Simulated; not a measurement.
# Tl2Sn2Be, PBE with spin-orbit coupling: a self-consistent calculation at fixed positions

Program: an electronic-structure code (development build), plane waves with its own PAW datasets. The cell is a crystal's, with a point defect. It was generated, and needn't be a real material.

## Input

Lengths are in Å, energies in eV and positions fractional. Keys for the starting density, mixing and convergence are left out.

```yaml
crystal:
  lattice:
    - [5.217402, -0.057366, 0.06388]
    - [-0.057366, 5.255126, 0.015096]
    - [0.05467, 0.01292, 4.515818]
  atoms:
    - { symbol: Tl, position: [0.492755, 0.500673, 0.003308] }
    - { symbol: Sn, position: [0.996159, 0.506652, 0.498371] }
    - { symbol: Sn, position: [0.507415, 0.997566, 0.500403] }
    - { symbol: Tl, position: [0.992515, 0.994715, 0.999917] }
    - { symbol: Be, position: [0.443682, 0.019594, 0.970989] }
kpoints:
  mp_grid: { grid: [4, 4, 4], shift: [0.0, 0.0, 0.5] }
magnetization:
  noncollinear: true
  spin_orbit: true
scf:
  occupations: { method: fermi_dirac, width: 0.0372 }
hamiltonian:
  pseudopotentials: { kind: paw_fr }
  xc: pbe
basis:
  ecutwfc: 420
```

## Result

- Free energy: -35103.2789 eV per cell, -7020.6558 eV per atom (its zero depends on the PAW datasets)
- Energy extrapolated to zero smearing: -35103.2739 eV per cell
- Valence electrons: 56
- k-points at the start of the run: 32
- Spin: spinor wavefunctions, with every site's spin moment under 0.01 μB

Electrons near each atom are the smooth valence density's integral over a sphere (radii in Å: Tl 1.40, Sn 1.40, Be 1.31). The spheres may overlap, only waves up to 11 Å⁻¹ are summed, and the values aren't ionic charges.

| Atom | Electrons |
|---|---|
| Tl 1 | 11.32 |
| Sn 2 | 12.05 |
| Sn 3 | 12.33 |
| Tl 4 | 11.34 |
| Be 5 | 2.18 |

Long-wave Fourier components of the smooth valence density, as its integral over the cell times exp(-iG·r), in electrons:

| h k l | d, Å | Re | Im |
|---|---|---|---|
| 0 1 0 | 5.254 | 1.36 | 0.87 |
| 1 0 0 | 5.215 | -1.28 | 0.35 |
| 0 0 1 | 4.515 | -1.00 | -0.05 |
| 1 -1 0 | 3.743 | -3.06 | 0.06 |
| 1 1 0 | 3.661 | -3.19 | 1.26 |
| 1 0 1 | 3.455 | -0.65 | -1.01 |
| 0 1 1 | 3.435 | 0.74 | 0.11 |
| 0 1 -1 | 3.414 | 0.68 | -0.76 |
| 1 0 -1 | 3.373 | -0.71 | -0.80 |
| 1 -1 1 | 2.900 | 28.6 | 0.02 |
| 1 1 1 | 2.874 | 28.3 | 0.11 |
| 1 -1 -1 | 2.863 | 28.1 | 0.36 |
| 1 1 -1 | 2.814 | 27.6 | 0.46 |
| 0 2 0 | 2.627 | 26.4 | -0.14 |

This state isn't known to be the ground state.
